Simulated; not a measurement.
# Sb3Pd5Zr4, a composed functional: a self-consistent calculation at fixed positions

Program: an electronic-structure code (development build), plane waves with its own PAW datasets. The cell is a crystal's, with a point defect. It was generated, and needn't be a real material.

## Input

Lengths are in Å, energies in eV and positions fractional. Keys for the starting density, mixing and convergence are left out.

```yaml
crystal:
  lattice:
    - [6.594049, -0.019293, -0.003333]
    - [-0.012144, 4.261436, 0.026763]
    - [-0.003849, 0.049109, 7.749449]
  atoms:
    - { symbol: Sb, position: [0.295547, 0.21242, 0.086229] }
    - { symbol: Sb, position: [0.25318, 0.702236, 0.594019] }
    - { symbol: Pd, position: [0.765292, 0.238479, 0.391196] }
    - { symbol: Sb, position: [0.741539, 0.687578, 0.895078] }
    - { symbol: Zr, position: [0.524376, 0.248695, 0.700767] }
    - { symbol: Zr, position: [0.001764, 0.764585, 0.206079] }
    - { symbol: Zr, position: [0.024299, 0.254474, 0.792715] }
    - { symbol: Zr, position: [0.495793, 0.75821, 0.306574] }
    - { symbol: Pd, position: [0.667702, 0.235607, 0.087355] }
    - { symbol: Pd, position: [0.860824, 0.72498, 0.564143] }
    - { symbol: Pd, position: [0.141459, 0.238511, 0.442507] }
    - { symbol: Pd, position: [0.333909, 0.741183, 0.944045] }
kpoints:
  mp_grid: { grid: [3, 4, 3], shift: [0.5, 0.5, 0.0] }
magnetization:
  spin_polarized: false
scf:
  occupations: { method: fermi_dirac, width: 0.0111 }
  lower_state_search: "off"
hamiltonian:
  pseudopotentials: { kind: paw }
  xc: { exchange: rpw86, correlation: lyp }
basis:
  ecutwfc: 420
```

## Result

- Free energy: -71553.7775 eV per cell, -5962.8148 eV per atom (its zero depends on the PAW datasets)
- Energy extrapolated to zero smearing: -71553.7753 eV per cell
- Valence electrons: 183
- k-points at the start of the run: 18
- Spin: not polarised

Electrons near each atom are the smooth valence density's integral over a sphere (radii in Å: Sb 1.40, Pd 1.40, Zr 1.40). The spheres may overlap, only waves up to 11 Å⁻¹ are summed, and the values aren't ionic charges.

| Atom | Electrons |
|---|---|
| Sb 1 | 13.76 |
| Sb 2 | 13.67 |
| Pd 3 | 17.67 |
| Sb 4 | 13.57 |
| Zr 5 | 10.09 |
| Zr 6 | 10.04 |
| Zr 7 | 10.14 |
| Zr 8 | 10.09 |
| Pd 9 | 17.76 |
| Pd 10 | 17.59 |
| Pd 11 | 17.67 |
| Pd 12 | 17.80 |

Long-wave Fourier components of the smooth valence density, as its integral over the cell times exp(-iG·r), in electrons:

| h k l | d, Å | Re | Im |
|---|---|---|---|
| 0 0 1 | 7.749 | -4.18 | -3.83 |
| 1 0 0 | 6.594 | 1.40 | 3.23 |
| 1 0 -1 | 5.024 | -30.7 | -5.62 |
| 1 0 1 | 5.019 | -20.0 | -1.73 |
| 0 1 0 | 4.261 | -3.67 | -4.34 |
| 0 0 2 | 3.874 | 26.1 | 0.79 |
| 0 1 1 | 3.754 | -16.6 | -7.07 |
| 0 1 -1 | 3.714 | 20.8 | 11.6 |
| 1 -1 0 | 3.588 | -8.04 | -3.60 |
| 1 1 0 | 3.570 | 5.55 | -2.12 |
| 1 0 -2 | 3.342 | 9.11 | -10.3 |
| 1 0 2 | 3.339 | -5.67 | -3.32 |
| 2 0 0 | 3.297 | -31.4 | 3.39 |
| 1 -1 -1 | 3.270 | -4.47 | -12.8 |

This state isn't known to be the ground state.
